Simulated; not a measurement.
# Ba2Au4S4, r2SCAN: a self-consistent calculation at fixed positions

Program: an electronic-structure code (development build), plane waves with its own PAW datasets. The cell matches entry 4345844 of the Crystallography Open Database, at 0.972 times its volume per atom.

## Input

Lengths are in Å, energies in eV and positions fractional. Keys for the starting density, mixing and convergence are left out.

```yaml
crystal:
  lattice:
    - [0.0, 6.328788, 0.0]
    - [6.328788, 0.0, 0.0]
    - [3.164394, 3.164394, -6.332631]
  atoms:
    - { symbol: Ba, position: [0.375, 0.625, 0.75] }
    - { symbol: Ba, position: [0.625, 0.375, 0.25] }
    - { symbol: Au, position: [0.0, 0.5, 0.5] }
    - { symbol: Au, position: [0.5, 0.0, 0.0] }
    - { symbol: Au, position: [0.0, 0.0, 0.5] }
    - { symbol: Au, position: [0.0, 0.0, 0.0] }
    - { symbol: S, position: [0.1303, 0.3803, 0.2394] }
    - { symbol: S, position: [0.3803, 0.1303, 0.7394] }
    - { symbol: S, position: [0.8697, 0.6197, 0.7606] }
    - { symbol: S, position: [0.6197, 0.8697, 0.2606] }
kpoints:
  mp_grid: { grid: [3, 3, 3], shift: [0.0, 0.0, 0.0] }
magnetization:
  spin_polarized: false
scf:
  occupations: { method: fermi_dirac }
  lower_state_search: "off"
hamiltonian:
  pseudopotentials: { kind: paw }
  xc: r2scan
basis:
  ecutwfc: 500
```

## Result

- Free energy: -68217.0341 eV per cell, -6821.7034 eV per atom (its zero depends on the PAW datasets)
- Energy extrapolated to zero smearing: -68217.0341 eV per cell
- Valence electrons: 120
- k-points at the start of the run: 6
- Spin: not polarised

Electrons near each atom are the smooth valence density's integral over a sphere (radii in Å: Ba 1.40, Au 1.40, S 1.32). The spheres may overlap, only waves up to 11 Å⁻¹ are summed, and the values aren't ionic charges.

| Atom | Electrons |
|---|---|
| Ba 1 | 7.35 |
| Ba 2 | 7.35 |
| Au 3 | 18.00 |
| Au 4 | 18.00 |
| Au 5 | 18.00 |
| Au 6 | 18.00 |
| S 7 | 5.59 |
| S 8 | 5.59 |
| S 9 | 5.59 |
| S 10 | 5.59 |

Long-wave Fourier components of the smooth valence density, as its integral over the cell times exp(-iG·r), in electrons:

| h k l | d, Å | Re | Im |
|---|---|---|---|
| 0 1 0 | 5.661 | 22.6 | 0.00 |
| 0 1 1 | 5.661 | 22.6 | 0.00 |
| 1 0 0 | 5.661 | 22.6 | 0.00 |
| 1 0 1 | 5.661 | -22.6 | 0.00 |
| 1 1 0 | 3.655 | -4.56 | 0.00 |
| 1 1 2 | 3.655 | 4.56 | 0.00 |
| 1 -1 1 | 3.655 | 4.56 | 0.00 |
| 1 -1 -1 | 3.655 | -4.56 | 0.00 |
| 0 1 2 | 3.512 | 31.6 | 0.00 |
| 0 1 -1 | 3.512 | 31.6 | 0.00 |
| 1 0 2 | 3.512 | 31.6 | 0.00 |
| 1 0 -1 | 3.512 | -31.6 | 0.00 |
| 0 0 2 | 3.166 | 29.9 | 0.00 |
| 0 2 1 | 3.164 | 18.9 | 0.00 |

This state isn't known to be the ground state.
